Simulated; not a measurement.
# Ag2Sb4La2, r2SCAN: a self-consistent calculation at fixed positions

Program: an electronic-structure code (development build), plane waves with its own PAW datasets. The cell is a crystal's, with a point defect. It was generated, and needn't be a real material.

## Input

Lengths are in Å, energies in eV and positions fractional. Keys for the starting density, mixing and convergence are left out.

```yaml
crystal:
  lattice:
    - [4.546359, -0.009479, -0.036848]
    - [-0.009479, 4.453547, 0.110837]
    - [-0.091186, 0.274283, 10.559786]
  atoms:
    - { symbol: Ag, position: [0.71733, 0.252846, 0.024632] }
    - { symbol: Sb, position: [0.176996, 0.729819, 0.981308] }
    - { symbol: La, position: [0.202197, 0.203125, 0.75309] }
    - { symbol: La, position: [0.752551, 0.737428, 0.233861] }
    - { symbol: Sb, position: [0.230092, 0.282212, 0.330536] }
    - { symbol: Ag, position: [0.711617, 0.738474, 0.682502] }
    - { symbol: Sb, position: [0.741568, 0.278458, 0.522727] }
    - { symbol: Sb, position: [0.302136, 0.749054, 0.485792] }
kpoints:
  mp_grid: { grid: [4, 4, 2], shift: [0.5, 0.5, 0.5] }
magnetization:
  spin_polarized: false
scf:
  occupations: { method: gaussian, width: 0.0212 }
  lower_state_search: "off"
hamiltonian:
  pseudopotentials: { kind: paw }
  xc: r2scan
basis:
  ecutwfc: 500
```

## Result

- Free energy: -53734.8991 eV per cell, -6716.8624 eV per atom (its zero depends on the PAW datasets)
- Energy extrapolated to zero smearing: -53734.8991 eV per cell
- Valence electrons: 120
- k-points at the start of the run: 16
- Spin: not polarised

Electrons near each atom are the smooth valence density's integral over a sphere (radii in Å: Ag 1.40, Sb 1.40, La 1.40). The spheres may overlap, only waves up to 11 Å⁻¹ are summed, and the values aren't ionic charges.

| Atom | Electrons |
|---|---|
| Ag 1 | 17.98 |
| Sb 2 | 13.09 |
| La 3 | 8.19 |
| La 4 | 8.21 |
| Sb 5 | 13.29 |
| Ag 6 | 18.21 |
| Sb 7 | 13.23 |
| Sb 8 | 13.26 |

Long-wave Fourier components of the smooth valence density, as the integral over the cell of the density times exp(-iG·r), in electrons:

| h k l | d, Å | Re | Im |
|---|---|---|---|
| 0 0 1 | 10.549 | -9.16 | 3.88 |
| 0 0 2 | 5.274 | 19.3 | -6.58 |
| 1 0 0 | 4.546 | -2.57 | 9.61 |
| 0 1 0 | 4.449 | -5.93 | 0.62 |
| 1 0 -1 | 4.200 | 17.0 | 5.48 |
| 0 1 1 | 4.176 | -10.7 | -1.77 |
| 1 0 1 | 4.150 | -3.31 | 2.51 |
| 0 1 -1 | 4.027 | 14.5 | -7.46 |
| 0 0 3 | 3.516 | 24.8 | -5.09 |
| 0 1 2 | 3.489 | 6.15 | -7.88 |
| 1 0 -2 | 3.472 | -32.4 | -4.28 |
| 1 0 2 | 3.416 | 27.9 | 5.61 |
| 0 1 -2 | 3.319 | -10.7 | -6.72 |
| 1 -1 0 | 3.185 | -8.99 | -0.19 |

This state isn't known to be the ground state.
